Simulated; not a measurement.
# Mo4Se8Ga, a composed functional: a self-consistent calculation at fixed positions

Program: an electronic-structure code (development build), plane waves with its own PAW datasets. The cell matches entry 4003985 of the Crystallography Open Database, at 0.988 times its volume per atom.

## Input

Lengths are in Å, energies in eV and positions fractional. Keys for the starting density, mixing and convergence are left out.

```yaml
crystal:
  lattice:
    - [0.0, 5.06221967, 5.06221967]
    - [5.06221967, 0.0, 5.06221967]
    - [5.06221967, 5.06221967, 0.0]
  atoms:
    - { symbol: Mo, position: [0.39926, 0.39926, 0.39926] }
    - { symbol: Mo, position: [0.80222, 0.39926, 0.39926] }
    - { symbol: Mo, position: [0.39926, 0.39926, 0.80222] }
    - { symbol: Mo, position: [0.39926, 0.80222, 0.39926] }
    - { symbol: Se, position: [0.63631, 0.63631, 0.63631] }
    - { symbol: Se, position: [0.09107, 0.63631, 0.63631] }
    - { symbol: Se, position: [0.63631, 0.63631, 0.09107] }
    - { symbol: Se, position: [0.63631, 0.09107, 0.63631] }
    - { symbol: Se, position: [0.13649, 0.13649, 0.13649] }
    - { symbol: Se, position: [0.59053, 0.13649, 0.13649] }
    - { symbol: Se, position: [0.13649, 0.13649, 0.59053] }
    - { symbol: Se, position: [0.13649, 0.59053, 0.13649] }
    - { symbol: Ga, position: [0.0, 0.0, 0.0] }
kpoints:
  mp_grid: { grid: [3, 3, 3], shift: [0.0, 0.0, 0.0] }
magnetization:
  spin_polarized: false
scf:
  occupations: { method: fermi_dirac, width: 0.0391 }
  lower_state_search: "off"
hamiltonian:
  pseudopotentials: { kind: paw }
  xc: { exchange: { slater: 0.4, b88: 0.6 }, correlation: vwn5 }
basis:
  ecutwfc: 420
```

## Result

- Free energy: -67298.1727 eV per cell, -5176.7825 eV per atom (its zero depends on the PAW datasets)
- Energy extrapolated to zero smearing: -67298.1355 eV per cell
- Valence electrons: 197
- k-points at the start of the run: 4
- Spin: not polarised

Electrons near each atom are the smooth valence density's integral over a sphere (radii in Å: Mo 1.40, Se 1.40, Ga 1.40). The spheres may overlap, only waves up to 11 Å⁻¹ are summed, and the values aren't ionic charges.

| Atom | Electrons |
|---|---|
| Mo 1 | 12.89 |
| Mo 2 | 12.89 |
| Mo 3 | 12.89 |
| Mo 4 | 12.89 |
| Se 5 | 15.33 |
| Se 6 | 15.33 |
| Se 7 | 15.33 |
| Se 8 | 15.33 |
| Se 9 | 15.20 |
| Se 10 | 15.20 |
| Se 11 | 15.20 |
| Se 12 | 15.20 |
| Ga 13 | 12.27 |

Long-wave Fourier components of the smooth valence density, as its integral over the cell times exp(-iG·r), in electrons:

| h k l | d, Å | Re | Im |
|---|---|---|---|
| 0 0 1 | 5.845 | -13.2 | -9.77 |
| 0 1 0 | 5.845 | -13.2 | -9.77 |
| 1 0 0 | 5.845 | -13.2 | -9.77 |
| 1 1 1 | 5.845 | -13.2 | 9.77 |
| 0 1 1 | 5.062 | 8.89 | 0.00 |
| 1 0 1 | 5.062 | 8.89 | 0.00 |
| 1 1 0 | 5.062 | 8.89 | 0.00 |
| 0 1 -1 | 3.579 | 15.1 | 0.00 |
| 1 0 -1 | 3.579 | 15.1 | 0.00 |
| 1 1 2 | 3.579 | 15.1 | 0.00 |
| 1 2 1 | 3.579 | 15.1 | 0.00 |
| 1 -1 0 | 3.579 | 15.1 | 0.00 |
| 2 1 1 | 3.579 | 15.1 | 0.00 |
| 0 1 2 | 3.053 | 15.7 | -10.4 |

This state isn't known to be the ground state.
